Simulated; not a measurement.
# HoAg, a composed functional: a self-consistent calculation at fixed positions

Program: an electronic-structure code (development build), plane waves with its own PAW datasets. The cell is a known structure type with other elements put in, then strained and with its atoms displaced. It was generated, and needn't be a real material.

## Input

Lengths are in Å, energies in eV and positions fractional. Keys for the starting density, mixing and convergence are left out.

```yaml
crystal:
  lattice:
    - [3.356684, 0.00731, 0.016837]
    - [0.00731, 3.385979, 0.026149]
    - [0.016837, 0.026149, 3.335859]
  atoms:
    - { symbol: Ho, position: [0.493627, 0.479775, 0.495206] }
    - { symbol: Ag, position: [0.001485, 0.966067, 0.014761] }
kpoints:
  mp_grid: { grid: [5, 5, 5], shift: [0.5, 0.5, 0.0] }
magnetization:
  spin_polarized: false
scf:
  occupations: { method: fermi_dirac }
  lower_state_search: "off"
hamiltonian:
  pseudopotentials: { kind: paw }
  xc: { exchange: slater, correlation: none }
basis:
  ecutwfc: 420
```

## Result

- Free energy: -18250.0245 eV per cell, -9125.0123 eV per atom (its zero depends on the PAW datasets)
- Energy extrapolated to zero smearing: -18249.7032 eV per cell
- Valence electrons: 40
- k-points at the start of the run: 63
- Spin: not polarised

Electrons near each atom are the smooth valence density's integral over a sphere (radii in Å: Ho 1.40, Ag 1.40). The spheres may overlap, only waves up to 11 Å⁻¹ are summed, and the values aren't ionic charges.

| Atom | Electrons |
|---|---|
| Ho 1 | 19.17 |
| Ag 2 | 18.33 |

Long-wave Fourier components of the smooth valence density, as its integral over the cell times exp(-iG·r), in electrons:

| h k l | d, Å | Re | Im |
|---|---|---|---|
| 0 1 0 | 3.386 | -1.18 | 1.04 |
| 1 0 0 | 3.357 | -0.98 | -0.71 |
| 0 0 1 | 3.335 | -1.05 | -1.70 |
| 0 1 1 | 2.395 | 21.4 | 3.01 |
| 1 1 0 | 2.389 | 21.2 | 3.95 |
| 1 -1 0 | 2.379 | 21.1 | -3.23 |
| 1 0 1 | 2.378 | 21.4 | -0.25 |
| 0 1 -1 | 2.358 | 20.7 | 4.12 |
| 1 0 -1 | 2.354 | 21.2 | 0.95 |
| 1 1 1 | 1.959 | -1.10 | -0.92 |
| 1 -1 -1 | 1.940 | -1.23 | 0.05 |
| 1 -1 1 | 1.933 | -1.60 | -1.91 |
| 1 1 -1 | 1.926 | -1.49 | 1.04 |
| 0 2 0 | 1.693 | 12.9 | 4.48 |

This state isn't known to be the ground state.
